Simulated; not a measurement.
# TiBrI, r2SCAN: a self-consistent calculation at fixed positions

Program: an electronic-structure code (development build), plane waves with its own PAW datasets. The system is an isolated atom, molecule or cluster in a periodic box.

## Input

Lengths are in Å, energies in eV and positions fractional. Keys for the starting density, mixing and convergence are left out.

```yaml
crystal:
  lattice:
    - [13.428292, 0.0, 0.0]
    - [0.0, 15.298785, 0.0]
    - [0.0, 0.0, 13.931143]
  atoms:
    - { symbol: Ti, position: [0.428864793, 0.474286544, 0.466359999] }
    - { symbol: Br, position: [0.504224832, 0.376430017, 0.586615266] }
    - { symbol: I, position: [0.571135207, 0.623569983, 0.413384734] }
kpoints:
  mp_grid: { grid: [1, 1, 1], shift: [0.0, 0.0, 0.0] }
magnetization:
  spin_polarized: false
scf:
  occupations: { method: fermi_dirac }
  lower_state_search: "off"
hamiltonian:
  pseudopotentials: { kind: paw }
  xc: r2scan
basis:
  ecutwfc: 500
```

## Result

- Free energy: -12823.8771 eV per cell, -4274.6257 eV per atom (its zero depends on the PAW datasets)
- Energy extrapolated to zero smearing: -12823.7496 eV per cell
- Valence electrons: 36
- k-points at the start of the run: 1
- Spin: not polarised

Electrons near each atom are the smooth valence density's integral over a sphere (radii in Å: Ti 1.40, Br 1.40, I 1.40). The spheres may overlap, only waves up to 11 Å⁻¹ are summed, and the values aren't ionic charges.

| Atom | Electrons |
|---|---|
| Ti 1 | 10.41 |
| Br 2 | 6.06 |
| I 3 | 15.03 |

Long-wave Fourier components of the smooth valence density, as its integral over the cell times exp(-iG·r), in electrons:

| h k l | d, Å | Re | Im |
|---|---|---|---|
| 0 1 0 | 15.299 | -28.1 | 5.15 |
| 0 0 1 | 13.931 | -31.2 | -7.41 |
| 1 0 0 | 13.428 | -32.1 | 2.67 |
| 0 1 1 | 10.300 | 32.6 | 1.71 |
| 0 1 -1 | 10.300 | 16.6 | -9.89 |
| 1 1 0 | 10.092 | 19.5 | -4.73 |
| 1 -1 0 | 10.092 | 30.5 | 3.49 |
| 1 0 1 | 9.668 | 30.4 | 4.59 |
| 1 0 -1 | 9.668 | 25.2 | -7.86 |
| 1 1 1 | 8.173 | -26.0 | 0.95 |
| 1 1 -1 | 8.173 | -8.48 | 5.46 |
| 1 -1 1 | 8.173 | -21.0 | -10.9 |
| 1 -1 -1 | 8.173 | -32.2 | 4.25 |
| 0 2 0 | 7.649 | 10.4 | -6.13 |

This state isn't known to be the ground state.
